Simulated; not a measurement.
# Sr2O4Cu2, LDA: a self-consistent calculation at fixed positions

Program: an electronic-structure code (development build), plane waves with its own PAW datasets. The cell is a known structure type with other elements put in, then strained and with its atoms displaced. It was generated, and needn't be a real material.

## Input

Lengths are in Å, energies in eV and positions fractional. Keys for the starting density, mixing and convergence are left out.

```yaml
crystal:
  lattice:
    - [1.723313, 3.163487, -0.015453]
    - [-1.794448, 3.204557, -0.017246]
    - [0.005778, -0.060834, 11.588825]
  atoms:
    - { symbol: Sr, position: [0.028342, 0.987966, 0.988028] }
    - { symbol: Sr, position: [0.995021, 0.012545, 0.506318] }
    - { symbol: O, position: [0.315986, 0.364344, 0.088425] }
    - { symbol: O, position: [0.665402, 0.663026, 0.601357] }
    - { symbol: O, position: [0.371858, 0.306808, 0.405715] }
    - { symbol: O, position: [0.697881, 0.576585, 0.917873] }
    - { symbol: Cu, position: [0.305132, 0.363832, 0.245881], spin: 1, spin_axis: [1.0, 0.0, 0.0] }
    - { symbol: Cu, position: [0.689737, 0.654434, 0.748467], spin: 1, spin_axis: [-0.5, 0.86602, 0.0] }
kpoints:
  mp_grid: { grid: [6, 6, 2], shift: [0.0, 0.5, 0.0] }
magnetization:
  noncollinear: true
  spin_orbit: false
scf:
  occupations: { method: cold, width: 0.0179 }
hamiltonian:
  pseudopotentials: { kind: paw }
  xc: lda
basis:
  ecutwfc: 420
```

## Result

- Free energy: -22221.4682 eV per cell, -2777.6835 eV per atom (its zero depends on the PAW datasets)
- Energy extrapolated to zero smearing: -22221.4682 eV per cell
- Valence electrons: 82
- k-points at the start of the run: 36
- Spin: spinor wavefunctions
- Total spin moment of the cell: about (1.8, 0.9, 0.0) μB

Electrons near each atom are the smooth valence density's integral over a sphere (radii in Å: Sr 1.40, O 0.95, Cu 1.40). The spheres may overlap, only waves up to 11 Å⁻¹ are summed, and the values aren't ionic charges. The spin moments are the program's own, under a smooth weight round each atom that overlaps its neighbours', so an atom can show some of a neighbour's spin and they needn't add up to the total.

| Atom | Electrons | Spin moment (x, y, z), μB |
|---|---|---|
| Sr 1 | 8.56 | 0.06, 0.03, 0.00 |
| Sr 2 | 8.34 | 0.03, 0.02, 0.00 |
| O 3 | 5.57 | 0.37, 0.20, 0.00 |
| O 4 | 5.70 | 0.23, 0.13, 0.00 |
| O 5 | 5.59 | 0.28, 0.15, 0.00 |
| O 6 | 5.66 | 0.25, 0.14, 0.00 |
| Cu 7 | 18.81 | 0.36, 0.20, 0.00 |
| Cu 8 | 19.02 | 0.28, 0.15, 0.00 |

Long-wave Fourier components of the smooth valence density, as its integral over the cell times exp(-iG·r), in electrons:

| h k l | d, Å | Re | Im |
|---|---|---|---|
| 0 0 1 | 11.588 | 0.80 | 1.09 |
| 0 0 2 | 5.794 | -10.1 | -1.06 |
| 0 0 3 | 3.863 | 1.55 | 1.88 |
| 1 1 0 | 3.183 | -12.3 | -0.44 |
| 0 1 0 | 3.109 | -19.3 | -0.63 |
| 1 1 -1 | 3.078 | -33.0 | -0.43 |
| 1 1 1 | 3.062 | 34.9 | -0.40 |
| 1 0 0 | 3.049 | -9.56 | -0.03 |
| 0 1 -1 | 3.007 | 27.3 | -1.21 |
| 0 1 1 | 2.998 | -33.2 | 0.57 |
| 1 0 -1 | 2.952 | 36.5 | -2.33 |
| 1 0 1 | 2.946 | -33.5 | -0.93 |
| 0 0 4 | 2.897 | 25.7 | 3.67 |
| 1 1 -2 | 2.802 | 20.4 | -3.41 |

This state isn't known to be the ground state.
